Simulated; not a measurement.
# La2O2I2, revPBE: a self-consistent calculation at fixed positions

Program: an electronic-structure code (development build), plane waves with its own PAW datasets. The cell matches entry 9009171 of the Crystallography Open Database, at 1.037 times its volume per atom.

## Input

Lengths are in Å, energies in eV and positions fractional. Keys for the starting density, mixing and convergence are left out.

```yaml
crystal:
  lattice:
    - [4.194033, 0.0, 0.0]
    - [0.0, 4.194033, 0.0]
    - [0.0, 0.0, 9.236184]
  atoms:
    - { symbol: La, position: [0.0, 0.5, 0.135] }
    - { symbol: La, position: [0.5, 0.0, 0.865] }
    - { symbol: O, position: [0.0, 0.0, 0.0] }
    - { symbol: O, position: [0.5, 0.5, 0.0] }
    - { symbol: I, position: [0.0, 0.5, 0.66] }
    - { symbol: I, position: [0.5, 0.0, 0.34] }
kpoints:
  mp_grid: { grid: [4, 4, 2], shift: [0.5, 0.5, 0.5] }
magnetization:
  spin_polarized: false
scf:
  occupations: { method: fermi_dirac }
  lower_state_search: "off"
hamiltonian:
  pseudopotentials: { kind: paw }
  xc: revpbe
basis:
  ecutwfc: 420
```

## Result

- Free energy: -28701.7694 eV per cell, -4783.6282 eV per atom (its zero depends on the PAW datasets)
- Energy extrapolated to zero smearing: -28701.7694 eV per cell
- Valence electrons: 68
- k-points at the start of the run: 3
- Spin: not polarised

Electrons near each atom are the smooth valence density's integral over a sphere (radii in Å: La 1.40, O 0.95, I 1.40). The spheres may overlap, only waves up to 11 Å⁻¹ are summed, and the values aren't ionic charges.

| Atom | Electrons |
|---|---|
| La 1 | 8.18 |
| La 2 | 8.18 |
| O 3 | 5.67 |
| O 4 | 5.67 |
| I 5 | 15.13 |
| I 6 | 15.13 |

Long-wave Fourier components of the smooth valence density, as its integral over the cell times exp(-iG·r), in electrons:

| h k l | d, Å | Re | Im |
|---|---|---|---|
| 0 0 1 | 9.236 | 7.37 | 0.00 |
| 0 0 2 | 4.618 | -2.12 | 0.00 |
| 0 1 1 | 3.819 | 0.00 | -12.2 |
| 0 1 -1 | 3.819 | 0.00 | 12.2 |
| 1 0 1 | 3.819 | 0.00 | 12.2 |
| 1 0 -1 | 3.819 | 0.00 | -12.2 |
| 0 1 2 | 3.105 | 0.00 | 27.4 |
| 0 1 -2 | 3.105 | 0.00 | -27.4 |
| 1 0 2 | 3.105 | 0.00 | -27.4 |
| 1 0 -2 | 3.105 | 0.00 | 27.4 |
| 0 0 3 | 3.079 | 22.8 | 0.00 |
| 1 1 0 | 2.966 | -18.8 | 0.00 |
| 1 -1 0 | 2.966 | -18.8 | 0.00 |
| 1 1 1 | 2.824 | 14.2 | 0.00 |

This state isn't known to be the ground state.
